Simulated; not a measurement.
# Pt4Hg2Se6, PBE: a self-consistent calculation at fixed positions

Program: an electronic-structure code (development build), plane waves with its own PAW datasets. The cell is strained, with displaced atoms. It was generated, and needn't be a real material.

## Input

Lengths are in Å, energies in eV and positions fractional. Keys for the starting density, mixing and convergence are left out.

```yaml
crystal:
  lattice:
    - [7.362065, 0.029162, 0.22849]
    - [0.029162, 7.461393, -0.031832]
    - [0.164673, -0.022942, 5.656942]
  atoms:
    - { symbol: Pt, position: [0.017925, 0.991476, 0.909411] }
    - { symbol: Pt, position: [0.516342, 0.996472, 0.015246] }
    - { symbol: Pt, position: [0.983291, 0.511486, 0.019944] }
    - { symbol: Pt, position: [0.515849, 0.454383, 0.051339] }
    - { symbol: Hg, position: [0.315166, 0.683644, 0.317472] }
    - { symbol: Hg, position: [0.671114, 0.276826, 0.667197] }
    - { symbol: Se, position: [0.756132, 0.173094, 0.235077] }
    - { symbol: Se, position: [0.801791, 0.615268, 0.257306] }
    - { symbol: Se, position: [0.353692, 0.188197, 0.247043] }
    - { symbol: Se, position: [0.225049, 0.849689, 0.717472] }
    - { symbol: Se, position: [0.632671, 0.827483, 0.722842] }
    - { symbol: Se, position: [0.165772, 0.378938, 0.775798] }
kpoints:
  mp_grid: { grid: [3, 3, 3], shift: [0.0, 0.0, 0.0] }
magnetization:
  spin_polarized: false
scf:
  occupations: { method: fermi_dirac, width: 0.0204 }
  lower_state_search: "off"
hamiltonian:
  pseudopotentials: { kind: paw }
  xc: pbe
basis:
  ecutwfc: 420
```

## Result

- Free energy: -110525.7206 eV per cell, -9210.4767 eV per atom (its zero depends on the PAW datasets)
- Energy extrapolated to zero smearing: -110525.7140 eV per cell
- Valence electrons: 208
- k-points at the start of the run: 14
- Spin: not polarised

Electrons near each atom are the smooth valence density's integral over a sphere (radii in Å: Pt 1.40, Hg 1.40, Se 1.40). The spheres may overlap, only waves up to 11 Å⁻¹ are summed, and the values aren't ionic charges.

| Atom | Electrons |
|---|---|
| Pt 1 | 16.99 |
| Pt 2 | 17.27 |
| Pt 3 | 17.68 |
| Pt 4 | 16.79 |
| Hg 5 | 18.53 |
| Hg 6 | 18.51 |
| Se 7 | 14.84 |
| Se 8 | 15.67 |
| Se 9 | 15.12 |
| Se 10 | 15.35 |
| Se 11 | 15.06 |
| Se 12 | 15.23 |

Long-wave Fourier components of the smooth valence density, as the integral over the cell of the density times exp(-iG·r), in electrons:

| h k l | d, Å | Re | Im |
|---|---|---|---|
| 0 1 0 | 7.461 | -3.55 | -5.63 |
| 1 0 0 | 7.352 | -19.8 | 3.08 |
| 0 0 1 | 5.649 | 40.6 | -1.29 |
| 1 1 0 | 5.258 | 5.34 | 4.97 |
| 1 -1 0 | 5.215 | -27.0 | -7.97 |
| 1 0 1 | 4.615 | 12.4 | 15.7 |
| 0 1 -1 | 4.523 | 2.60 | -26.3 |
| 0 1 1 | 4.485 | -2.69 | 11.6 |
| 1 0 -1 | 4.355 | 1.11 | -12.3 |
| 1 -1 1 | 3.929 | -6.53 | -1.53 |
| 1 1 1 | 3.922 | -12.0 | 6.34 |
| 1 1 -1 | 3.780 | -21.1 | -0.38 |
| 1 -1 -1 | 3.742 | 20.0 | -7.38 |
| 0 2 0 | 3.731 | 1.34 | 4.27 |

This state isn't known to be the ground state.
